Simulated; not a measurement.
# ReO6Sr2Zn, PBEsol: a self-consistent calculation at fixed positions

Program: an electronic-structure code (development build), plane waves with its own PAW datasets. The cell is a slab in vacuum. It was generated, and needn't be a real material.

## Input

Lengths are in Å, energies in eV and positions fractional. Keys for the starting density, mixing and convergence are left out.

```yaml
crystal:
  lattice:
    - [5.666521, 0.0, 0.0]
    - [-0.002274, -5.487752, 0.0]
    - [0.0, 0.0, 19.94164888]
  atoms:
    - { symbol: Re, position: [0.878985, 0.895179, 0.54942357] }
    - { symbol: O, position: [0.390376, 0.379318, 0.44813671] }
    - { symbol: O, position: [0.888824, 0.86226, 0.45315508] }
    - { symbol: O, position: [0.664936, 0.62096, 0.54754479] }
    - { symbol: O, position: [0.158053, 0.686802, 0.54425317] }
    - { symbol: O, position: [0.09305, 0.164128, 0.54539603] }
    - { symbol: O, position: [0.586329, 0.085683, 0.54626956] }
    - { symbol: Sr, position: [0.392412, 0.868953, 0.4473097] }
    - { symbol: Sr, position: [0.876046, 0.37742, 0.45055349] }
    - { symbol: Zn, position: [0.369465, 0.38726, 0.5526903] }
kpoints:
  mp_grid: { grid: [3, 4, 1], shift: [0.0, 0.5, 0.0] }
magnetization:
  spin_polarized: false
scf:
  occupations: { method: fermi_dirac }
hamiltonian:
  pseudopotentials: { kind: paw }
  xc: pbesol
basis:
  ecutwfc: 420
```

## Result

- Free energy: -24368.7919 eV per cell, -2436.8792 eV per atom (its zero depends on the PAW datasets)
- Energy extrapolated to zero smearing: -24368.6994 eV per cell
- Valence electrons: 83
- k-points at the start of the run: 6
- Spin: not polarised

Electrons near each atom are the smooth valence density's integral over a sphere (radii in Å: Re 1.40, O 0.95, Sr 1.40, Zn 1.40). The spheres may overlap, only waves up to 11 Å⁻¹ are summed, and the values aren't ionic charges.

| Atom | Electrons |
|---|---|
| Re 1 | 14.21 |
| O 2 | 5.51 |
| O 3 | 5.62 |
| O 4 | 5.63 |
| O 5 | 5.64 |
| O 6 | 5.67 |
| O 7 | 5.62 |
| Sr 8 | 8.01 |
| Sr 9 | 8.00 |
| Zn 10 | 11.53 |

Long-wave Fourier components of the smooth valence density, as its integral over the cell times exp(-iG·r), in electrons:

| h k l | d, Å | Re | Im |
|---|---|---|---|
| 0 0 1 | 19.942 | -78.1 | 5.48 |
| 0 0 2 | 9.971 | 64.6 | -10.4 |
| 0 0 3 | 6.647 | -45.0 | 14.2 |
| 1 0 0 | 5.667 | 0.92 | 1.04 |
| 0 1 0 | 5.488 | 2.05 | 2.44 |
| 1 0 1 | 5.451 | -1.18 | -0.31 |
| 1 0 -1 | 5.451 | -0.81 | -1.77 |
| 0 1 1 | 5.291 | -2.27 | -1.38 |
| 0 1 -1 | 5.291 | -1.71 | -3.30 |
| 0 0 4 | 4.985 | 22.9 | -16.6 |
| 1 0 2 | 4.926 | 1.45 | -0.21 |
| 1 0 -2 | 4.926 | 0.98 | 2.26 |
| 0 1 2 | 4.808 | 2.28 | 0.34 |
| 0 1 -2 | 4.808 | 1.36 | 3.79 |

This state isn't known to be the ground state.
